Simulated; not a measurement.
# Cs4Sn2As4, r2SCAN: a self-consistent calculation at fixed positions

Program: an electronic-structure code (development build), plane waves with its own PAW datasets. The cell matches entry 1008524 of the Crystallography Open Database, at 0.983 times its volume per atom.

## Input

Lengths are in Å, energies in eV and positions fractional. Keys for the starting density, mixing and convergence are left out.

```yaml
crystal:
  lattice:
    - [-7.28705044, 3.8446313, 3.45683712]
    - [7.28705044, -3.8446313, 3.45683712]
    - [7.28705044, 3.8446313, -3.45683712]
  atoms:
    - { symbol: Cs, position: [0.34, 0.3529, 0.6929] }
    - { symbol: Cs, position: [0.66, 0.6471, 0.3071] }
    - { symbol: Cs, position: [0.16, 0.8529, 0.0129] }
    - { symbol: Cs, position: [0.84, 0.1471, 0.9871] }
    - { symbol: Sn, position: [0.25, 0.75, 0.5] }
    - { symbol: Sn, position: [0.75, 0.25, 0.5] }
    - { symbol: As, position: [0.3252, 0.0982, 0.4234] }
    - { symbol: As, position: [0.6748, 0.9018, 0.5766] }
    - { symbol: As, position: [0.1748, 0.5982, 0.773] }
    - { symbol: As, position: [0.8252, 0.4018, 0.227] }
kpoints:
  mp_grid: { grid: [4, 3, 3], shift: [0.0, 0.0, 0.0] }
magnetization:
  spin_polarized: false
scf:
  occupations: { method: fermi_dirac, width: 0.0852 }
  lower_state_search: "off"
hamiltonian:
  pseudopotentials: { kind: paw }
  xc: r2scan
basis:
  ecutwfc: 500
```

## Result

- Free energy: -54285.0957 eV per cell, -5428.5096 eV per atom (its zero depends on the PAW datasets)
- Energy extrapolated to zero smearing: -54285.0956 eV per cell
- Valence electrons: 124
- k-points at the start of the run: 19
- Spin: not polarised

Electrons near each atom are the smooth valence density's integral over a sphere (radii in Å: Cs 1.40, Sn 1.40, As 1.40). The spheres may overlap, only waves up to 11 Å⁻¹ are summed, and the values aren't ionic charges.

| Atom | Electrons |
|---|---|
| Cs 1 | 6.69 |
| Cs 2 | 6.69 |
| Cs 3 | 6.69 |
| Cs 4 | 6.69 |
| Sn 5 | 12.34 |
| Sn 6 | 12.34 |
| As 7 | 14.10 |
| As 8 | 14.10 |
| As 9 | 14.10 |
| As 10 | 14.10 |

Long-wave Fourier components of the smooth valence density, as its integral over the cell times exp(-iG·r), in electrons:

| h k l | d, Å | Re | Im |
|---|---|---|---|
| 1 -1 -1 | 7.287 | 35.7 | 0.00 |
| 0 0 1 | 6.801 | -36.2 | 0.00 |
| 1 -1 0 | 6.801 | -36.2 | 0.00 |
| 1 0 -2 | 4.201 | -25.0 | 0.00 |
| 2 -1 -1 | 4.201 | 25.0 | 0.00 |
| 0 1 1 | 4.201 | -25.0 | 0.00 |
| 1 -2 0 | 4.201 | 25.0 | 0.00 |
| 1 -1 -2 | 4.107 | -23.4 | 0.00 |
| 2 -2 -1 | 4.107 | -23.4 | 0.00 |
| 1 -1 1 | 3.845 | -15.4 | 0.00 |
| 2 -2 -2 | 3.643 | -30.7 | 0.00 |
| 1 1 -1 | 3.457 | 41.9 | 0.00 |
| 0 0 2 | 3.400 | 10.9 | 0.00 |
| 2 -2 0 | 3.400 | 10.9 | 0.00 |

This state isn't known to be the ground state.
